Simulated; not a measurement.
# Li4Mn2Si2O8, PBE +U: a self-consistent calculation at fixed positions

Program: an electronic-structure code (development build), plane waves with its own PAW datasets. The cell matches entry 2236685 of the Crystallography Open Database, at 1.010 times its volume per atom.

## Input

Lengths are in Å, energies in eV and positions fractional. Keys for the starting density, mixing and convergence are left out.

```yaml
crystal:
  lattice:
    - [6.33341387, 0.0, 0.0]
    - [0.0, 5.38480123, 0.0]
    - [0.0, 0.0, 4.9843294]
  symmetry: { detect: false, time_reversal: true }
  atoms:
    - { symbol: Li, position: [0.7503, 0.8312, 0.995] }
    - { symbol: Li, position: [0.7497, 0.1688, 0.495] }
    - { symbol: Li, position: [0.2497, 0.8312, 0.995] }
    - { symbol: Li, position: [0.2503, 0.1688, 0.495] }
    - { symbol: Mn, position: [0.5, 0.33172, 0.9968], spin: 4.5 }
    - { symbol: Mn, position: [0.0, 0.66828, 0.4968], spin: 4.5 }
    - { symbol: Si, position: [0.0, 0.3209, 0.9851] }
    - { symbol: Si, position: [0.5, 0.6791, 0.4851] }
    - { symbol: O, position: [0.5, 0.6868, 0.1569] }
    - { symbol: O, position: [0.0, 0.3132, 0.6569] }
    - { symbol: O, position: [0.5, 0.3867, 0.5804] }
    - { symbol: O, position: [0.0, 0.6133, 0.0804] }
    - { symbol: O, position: [0.7887, 0.1799, 0.0979] }
    - { symbol: O, position: [0.7113, 0.8201, 0.5979] }
    - { symbol: O, position: [0.2113, 0.1799, 0.0979] }
    - { symbol: O, position: [0.2887, 0.8201, 0.5979] }
kpoints:
  mp_grid: { grid: [3, 4, 4], shift: [0.0, 0.0, 0.0] }
magnetization:
  spin_polarized: true
scf:
  occupations: { method: tetrahedron }
  lower_state_search: standard
hamiltonian:
  pseudopotentials: { kind: paw }
  xc: pbe
  hubbard:
    projectors: all-electron-ortho-atomic
    sites: [{ species: Mn, l: d, u_eff: 3.2 }]
basis:
  ecutwfc: 420
```

## Result

- Free energy: -14442.6790 eV per cell, -902.6674 eV per atom (its zero depends on the PAW datasets)
- Valence electrons: 98
- k-points at the start of the run: 26
- Spin: collinear
- Total spin moment of the cell: about 0.0 μB

Electrons near each atom are the smooth valence density's integral over a sphere (radii in Å: Li 1.40, Mn 1.40, Si 1.40, O 0.95). The spheres may overlap, only waves up to 11 Å⁻¹ are summed, and the values aren't ionic charges. The spin moments are the program's own, from other spheres that don't overlap.

| Atom | Electrons | Spin moment, μB |
|---|---|---|
| Li 1 | 3.61 | 0.00 |
| Li 2 | 3.61 | 0.00 |
| Li 3 | 3.61 | 0.00 |
| Li 4 | 3.61 | 0.00 |
| Mn 5 | 14.25 | 4.06 |
| Mn 6 | 14.25 | -4.06 |
| Si 7 | 7.16 | 0.00 |
| Si 8 | 7.16 | 0.00 |
| O 9 | 5.86 | 0.03 |
| O 10 | 5.86 | -0.03 |
| O 11 | 5.84 | 0.03 |
| O 12 | 5.84 | -0.03 |
| O 13 | 5.85 | 0.02 |
| O 14 | 5.85 | -0.02 |
| O 15 | 5.85 | 0.02 |
| O 16 | 5.85 | -0.02 |

Long-wave Fourier components of the smooth valence density, as its integral over the cell times exp(-iG·r), in electrons:

| h k l | d, Å | Re | Im |
|---|---|---|---|
| 0 1 0 | 5.385 | -13.4 | 0.00 |
| 1 1 0 | 4.102 | 0.00 | 10.1 |
| 1 -1 0 | 4.102 | 0.00 | -10.1 |
| 1 0 1 | 3.917 | -12.6 | 0.60 |
| 1 0 -1 | 3.917 | -12.6 | -0.60 |
| 0 1 1 | 3.658 | 0.86 | -19.2 |
| 0 1 -1 | 3.658 | -0.86 | -19.2 |
| 1 1 1 | 3.167 | 6.85 | -0.62 |
| 1 1 -1 | 3.167 | 6.85 | 0.62 |
| 1 -1 1 | 3.167 | 6.85 | -0.62 |
| 1 -1 -1 | 3.167 | 6.85 | 0.62 |
| 2 0 0 | 3.167 | 17.6 | 0.00 |
| 2 1 0 | 2.730 | -30.0 | 0.00 |
| 2 -1 0 | 2.730 | -30.0 | 0.00 |

This state isn't known to be the ground state.
